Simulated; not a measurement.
# Ni5Dy, a composed functional: a self-consistent calculation at fixed positions

Program: an electronic-structure code (development build), plane waves with its own PAW datasets. The cell is a known structure type with other elements put in, at an estimated volume. It was generated, and needn't be a real material.

## Input

Lengths are in Å, energies in eV and positions fractional. Keys for the starting density, mixing and convergence are left out.

```yaml
crystal:
  lattice:
    - [2.478562, 4.292994, 0.0]
    - [-2.478562, 4.292994, 0.0]
    - [0.0, 0.0, 4.023378]
  atoms:
    - { symbol: Ni, position: [0.5, 0.5, 0.5], spin: 2.0 }
    - { symbol: Ni, position: [0.5, 0.0, 0.5], spin: 2.0 }
    - { symbol: Ni, position: [0.0, 0.5, 0.5], spin: 2.0 }
    - { symbol: Dy, position: [0.0, 0.0, 0.0], spin: 5.0 }
    - { symbol: Ni, position: [0.3333, 0.3334, 0.0], spin: 2.0 }
    - { symbol: Ni, position: [0.6666, 0.6667, 0.0], spin: 2.0 }
kpoints:
  mp_grid: { grid: [4, 4, 5], shift: [0.0, 0.0, 0.5] }
magnetization:
  spin_polarized: true
scf:
  occupations: { method: fermi_dirac }
hamiltonian:
  pseudopotentials: { kind: paw }
  xc:
    exchange: { pbe: { weight: 1.0, kappa: 1.07, mu: 0.2236 } }
    correlation: pbe
basis:
  ecutwfc: 420
```

## Result

- Free energy: -39837.5035 eV per cell, -6639.5839 eV per atom (its zero depends on the PAW datasets)
- Energy extrapolated to zero smearing: -39837.3173 eV per cell
- Valence electrons: 110
- k-points at the start of the run: 42 (the crystal's symmetry wasn't imposed)
- Spin: collinear
- Total spin moment of the cell: about 6.7 μB

Electrons near each atom are the smooth valence density's integral over a sphere (radii in Å: Ni 1.38, Dy 1.40). The spheres may overlap, only waves up to 11 Å⁻¹ are summed, and the values aren't ionic charges. The spin moments are the program's own, from other spheres that don't overlap.

| Atom | Electrons | Spin moment, μB |
|---|---|---|
| Ni 1 | 17.84 | 0.43 |
| Ni 2 | 17.84 | 0.43 |
| Ni 3 | 17.84 | 0.43 |
| Dy 4 | 17.73 | 4.72 |
| Ni 5 | 17.81 | 0.39 |
| Ni 6 | 17.81 | 0.39 |

Long-wave Fourier components of the smooth valence density, as its integral over the cell times exp(-iG·r), in electrons:

| h k l | d, Å | Re | Im |
|---|---|---|---|
| 0 1 0 | 4.293 | -15.7 | 0.00 |
| 1 0 0 | 4.293 | -15.7 | 0.00 |
| 1 1 0 | 4.293 | -15.7 | 0.00 |
| 0 0 1 | 4.023 | -0.23 | 0.00 |
| 0 1 1 | 2.936 | 12.4 | 0.00 |
| 0 1 -1 | 2.936 | 12.4 | 0.00 |
| 1 0 1 | 2.936 | 12.4 | 0.00 |
| 1 0 -1 | 2.936 | 12.4 | 0.00 |
| 1 1 1 | 2.936 | 12.4 | 0.00 |
| 1 1 -1 | 2.936 | 12.4 | 0.00 |
| 1 -1 0 | 2.479 | 22.9 | 0.02 |
| 1 2 0 | 2.479 | 22.9 | -0.01 |
| 2 1 0 | 2.479 | 22.9 | 0.01 |
| 0 2 0 | 2.147 | 31.4 | 0.01 |

This state isn't known to be the ground state. An open f shell has many self-consistent states, and a run often ends in a higher one.
